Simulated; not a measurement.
# Rb2Br6Ag2, a composed functional: a self-consistent calculation at fixed positions

Program: an electronic-structure code (development build), plane waves with its own PAW datasets. The cell is a known structure type with other elements put in, then strained and with its atoms displaced. It was generated, and needn't be a real material.

## Input

Lengths are in Å, energies in eV and positions fractional. Keys for the starting density, mixing and convergence are left out.

```yaml
crystal:
  lattice:
    - [7.743963, -0.007505, 0.048524]
    - [-3.878481, 6.66417, -0.096398]
    - [0.041518, -0.071269, 6.50991]
  atoms:
    - { symbol: Rb, position: [0.722418, 0.378858, 0.248093] }
    - { symbol: Rb, position: [0.375708, 0.647724, 0.726841] }
    - { symbol: Br, position: [0.19615, 0.842197, 0.251586] }
    - { symbol: Br, position: [0.324263, 0.156868, 0.732178] }
    - { symbol: Br, position: [0.161765, 0.306279, 0.259114] }
    - { symbol: Br, position: [0.833344, 0.145123, 0.764288] }
    - { symbol: Br, position: [0.636902, 0.807219, 0.266611] }
    - { symbol: Br, position: [0.838452, 0.676964, 0.763214] }
    - { symbol: Ag, position: [0.02505, 0.011805, 0.011679] }
    - { symbol: Ag, position: [0.025788, 0.029904, 0.519751] }
kpoints:
  mp_grid: { grid: [3, 3, 3], shift: [0.5, 0.0, 0.5] }
magnetization:
  spin_polarized: false
scf:
  occupations: { method: gaussian, width: 0.011 }
  lower_state_search: "off"
hamiltonian:
  pseudopotentials: { kind: paw }
  xc:
    exchange: { pbe: { weight: 1.0, kappa: 0.464, mu: 0.1848 } }
    correlation: lyp
basis:
  ecutwfc: 420
```

## Result

- Free energy: -38142.2501 eV per cell, -3814.2250 eV per atom (its zero depends on the PAW datasets)
- Energy extrapolated to zero smearing: -38142.2495 eV per cell
- Valence electrons: 98
- k-points at the start of the run: 14
- Spin: not polarised

Electrons near each atom are the smooth valence density's integral over a sphere (radii in Å: Rb 1.40, Br 1.40, Ag 1.40). The spheres may overlap, only waves up to 11 Å⁻¹ are summed, and the values aren't ionic charges.

| Atom | Electrons |
|---|---|
| Rb 1 | 7.40 |
| Rb 2 | 7.41 |
| Br 3 | 5.97 |
| Br 4 | 6.10 |
| Br 5 | 6.11 |
| Br 6 | 6.04 |
| Br 7 | 5.96 |
| Br 8 | 6.00 |
| Ag 9 | 17.97 |
| Ag 10 | 18.05 |

Long-wave Fourier components of the smooth valence density, as its integral over the cell times exp(-iG·r), in electrons:

| h k l | d, Å | Re | Im |
|---|---|---|---|
| 1 -1 0 | 6.699 | 36.0 | 0.66 |
| 1 0 0 | 6.689 | 32.1 | -4.63 |
| 0 1 0 | 6.659 | 31.9 | -2.95 |
| 0 0 1 | 6.508 | -1.52 | 0.75 |
| 1 -1 1 | 4.720 | -3.78 | 1.42 |
| 0 1 -1 | 4.706 | 1.69 | -1.16 |
| 1 0 -1 | 4.665 | 0.15 | 2.55 |
| 1 0 1 | 4.665 | 3.04 | 1.19 |
| 1 -1 -1 | 4.618 | 2.76 | -6.87 |
| 0 1 1 | 4.605 | -0.78 | 3.52 |
| 2 -1 0 | 3.872 | 29.6 | -10.6 |
| 1 -2 0 | 3.854 | 30.7 | 2.98 |
| 1 1 0 | 3.849 | 29.3 | -15.1 |
| 1 -2 1 | 3.354 | 2.12 | -2.39 |

This state isn't known to be the ground state.
